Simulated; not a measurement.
# RhZn, PBE: a self-consistent calculation at fixed positions

Program: an electronic-structure code (development build), plane waves with its own PAW datasets. The cell is a known structure type with other elements put in, then strained and with its atoms displaced. It was generated, and needn't be a real material.

## Input

Lengths are in Å, energies in eV and positions fractional. Keys for the starting density, mixing and convergence are left out.

```yaml
crystal:
  lattice:
    - [3.1752, -0.016782, 0.005948]
    - [-0.016782, 3.174301, -0.026667]
    - [0.005948, -0.026667, 3.232753]
  atoms:
    - { symbol: Rh, position: [0.49391, 0.583543, 0.47091] }
    - { symbol: Zn, position: [0.884715, 0.858861, 0.005047] }
kpoints:
  mp_grid: { grid: [6, 6, 6], shift: [0.5, 0.0, 0.5] }
magnetization:
  spin_polarized: false
scf:
  occupations: { method: fermi_dirac, width: 0.1376 }
  lower_state_search: "off"
hamiltonian:
  pseudopotentials: { kind: paw }
  xc: pbe
basis:
  ecutwfc: 420
```

## Result

- Free energy: -9720.9308 eV per cell, -4860.4654 eV per atom (its zero depends on the PAW datasets)
- Energy extrapolated to zero smearing: -9720.8654 eV per cell
- Valence electrons: 29
- k-points at the start of the run: 108
- Spin: not polarised

Electrons near each atom are the smooth valence density's integral over a sphere (radii in Å: Rh 1.40, Zn 1.40). The spheres may overlap, only waves up to 11 Å⁻¹ are summed, and the values aren't ionic charges.

| Atom | Electrons |
|---|---|
| Rh 1 | 16.32 |
| Zn 2 | 11.84 |

Long-wave Fourier components of the smooth valence density, as its integral over the cell times exp(-iG·r), in electrons:

| h k l | d, Å | Re | Im |
|---|---|---|---|
| 0 0 1 | 3.232 | -2.43 | -2.36 |
| 1 0 0 | 3.175 | -4.72 | 5.38 |
| 0 1 0 | 3.174 | -4.20 | 12.4 |
| 0 1 -1 | 2.284 | 10.3 | 0.38 |
| 1 0 1 | 2.269 | 13.2 | 6.22 |
| 1 0 -1 | 2.261 | 12.9 | 3.65 |
| 1 -1 0 | 2.257 | 13.6 | 3.10 |
| 0 1 1 | 2.246 | 12.0 | 2.62 |
| 1 1 0 | 2.233 | 6.56 | 3.24 |
| 1 -1 1 | 1.863 | 1.48 | -5.22 |
| 1 1 -1 | 1.845 | -5.06 | 9.57 |
| 1 -1 -1 | 1.838 | 0.44 | -2.94 |
| 1 1 1 | 1.829 | -5.59 | 7.63 |
| 0 0 2 | 1.616 | 9.43 | 1.28 |

This state isn't known to be the ground state.
